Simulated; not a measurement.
# Na4H4, r2SCAN: a self-consistent calculation at fixed positions

Program: an electronic-structure code (development build), plane waves with its own PAW datasets. The cell is a crystal's, with a point defect. It was generated, and needn't be a real material.

## Input

Lengths are in Å, energies in eV and positions fractional. Keys for the starting density, mixing and convergence are left out.

```yaml
crystal:
  lattice:
    - [-2.269413, 4.744987, 2.232582]
    - [2.400098, -2.516126, 4.883113]
    - [2.387027, 2.445651, -0.028701]
  atoms:
    - { symbol: Na, position: [0.013334, 0.010468, 0.955033] }
    - { symbol: Na, position: [0.011084, 0.510779, 0.503186] }
    - { symbol: Na, position: [0.502439, 0.731771, 0.75714] }
    - { symbol: H, position: [0.494231, 0.246228, 0.265135] }
    - { symbol: H, position: [0.227138, 0.374772, 0.895265] }
    - { symbol: Na, position: [0.230593, 0.862691, 0.385078] }
    - { symbol: H, position: [0.750286, 0.121743, 0.644288] }
    - { symbol: H, position: [0.739467, 0.600257, 0.150899] }
kpoints:
  mp_grid: { grid: [4, 3, 6], shift: [0.5, 0.5, 0.5] }
magnetization:
  spin_polarized: false
scf:
  occupations: { method: fermi_dirac }
  lower_state_search: "off"
hamiltonian:
  pseudopotentials: { kind: paw }
  xc: r2scan
basis:
  ecutwfc: 500
```

## Result

- Free energy: -6012.8901 eV per cell, -751.6113 eV per atom (its zero depends on the PAW datasets)
- Energy extrapolated to zero smearing: -6012.8729 eV per cell
- Valence electrons: 40
- k-points at the start of the run: 36
- Spin: not polarised

Electrons near each atom are the smooth valence density's integral over a sphere (radii in Å: Na 1.40, H 0.66). The spheres may overlap, only waves up to 11 Å⁻¹ are summed, and the values aren't ionic charges.

| Atom | Electrons |
|---|---|
| Na 1 | 8.39 |
| Na 2 | 8.36 |
| Na 3 | 8.36 |
| H 4 | 0.49 |
| H 5 | 0.58 |
| Na 6 | 8.45 |
| H 7 | 0.58 |
| H 8 | 0.60 |

Long-wave Fourier components of the smooth valence density, as its integral over the cell times exp(-iG·r), in electrons:

| h k l | d, Å | Re | Im |
|---|---|---|---|
| 0 1 0 | 5.883 | 3.50 | 12.2 |
| 1 0 0 | 5.327 | 7.92 | -7.85 |
| 1 -1 0 | 4.386 | -3.52 | 1.69 |
| 1 1 0 | 3.621 | 5.84 | -9.66 |
| 1 0 1 | 3.263 | -4.93 | -0.20 |
| 0 0 1 | 3.243 | -4.46 | 4.14 |
| 1 -1 1 | 2.958 | 5.48 | 8.55 |
| 0 2 0 | 2.941 | 5.27 | 2.31 |
| 0 1 1 | 2.882 | 5.66 | -5.25 |
| 1 -2 0 | 2.811 | 11.2 | -0.55 |
| 0 1 -1 | 2.800 | 11.0 | -2.58 |
| 1 1 1 | 2.759 | 11.2 | -0.51 |
| 2 0 0 | 2.663 | 11.2 | -3.81 |
| 2 -1 0 | 2.621 | -5.54 | -2.33 |

This state isn't known to be the ground state.
